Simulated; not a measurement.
# Ir2CBCe, PBE: a self-consistent calculation at fixed positions

Program: an electronic-structure code (development build), plane waves with its own PAW datasets. The cell is a crystal's, with a point defect. It was generated, and needn't be a real material.

## Input

Lengths are in Å, energies in eV and positions fractional. Keys for the starting density, mixing and convergence are left out.

```yaml
crystal:
  lattice:
    - [-0.006187, 3.724025, 0.045436]
    - [3.753431, -0.006187, 0.035584]
    - [1.825747, 1.797789, -4.991566]
  atoms:
    - { symbol: Ir, position: [0.742751, 0.229655, 0.50018] }
    - { symbol: Ir, position: [0.253651, 0.719985, 0.509284] }
    - { symbol: C, position: [0.012517, 0.994649, 0.985711] }
    - { symbol: B, position: [0.173626, 0.153476, 0.698476] }
    - { symbol: Ce, position: [0.516181, 0.513639, 0.998689] }
kpoints:
  mp_grid: { grid: [5, 5, 4], shift: [0.0, 0.0, 0.5] }
magnetization:
  spin_polarized: false
scf:
  occupations: { method: fermi_dirac }
  lower_state_search: "off"
hamiltonian:
  pseudopotentials: { kind: paw }
  xc: pbe
basis:
  ecutwfc: 420
```

## Result

- Free energy: -30852.5038 eV per cell, -6170.5008 eV per atom (its zero depends on the PAW datasets)
- Energy extrapolated to zero smearing: -30852.4245 eV per cell
- Valence electrons: 53
- k-points at the start of the run: 50
- Spin: not polarised

Electrons near each atom are the smooth valence density's integral over a sphere (radii in Å: Ir 1.40, C 1.06, B 1.15, Ce 1.40). The spheres may overlap, only waves up to 11 Å⁻¹ are summed, and the values aren't ionic charges.

| Atom | Electrons |
|---|---|
| Ir 1 | 16.31 |
| Ir 2 | 16.32 |
| C 3 | 3.85 |
| B 4 | 3.98 |
| Ce 5 | 9.41 |

Long-wave Fourier components of the smooth valence density, as its integral over the cell times exp(-iG·r), in electrons:

| h k l | d, Å | Re | Im |
|---|---|---|---|
| 0 0 1 | 5.030 | -16.9 | 3.36 |
| 0 1 0 | 3.538 | -2.77 | -0.86 |
| 1 0 0 | 3.520 | -3.02 | -1.10 |
| 0 1 1 | 3.494 | -1.88 | 2.14 |
| 1 0 1 | 3.464 | -0.28 | 1.72 |
| 1 -1 0 | 2.648 | -10.4 | 2.11 |
| 1 1 1 | 2.638 | -10.5 | -3.17 |
| 0 1 -1 | 2.525 | -1.28 | 0.12 |
| 1 0 -1 | 2.523 | -2.18 | -0.10 |
| 0 0 2 | 2.515 | 20.3 | -1.29 |
| 0 1 2 | 2.477 | -1.71 | 0.95 |
| 1 0 2 | 2.462 | -3.45 | 0.92 |
| 1 1 0 | 2.366 | 18.7 | 1.25 |
| 1 -1 -1 | 2.347 | 18.6 | -2.89 |

This state isn't known to be the ground state.
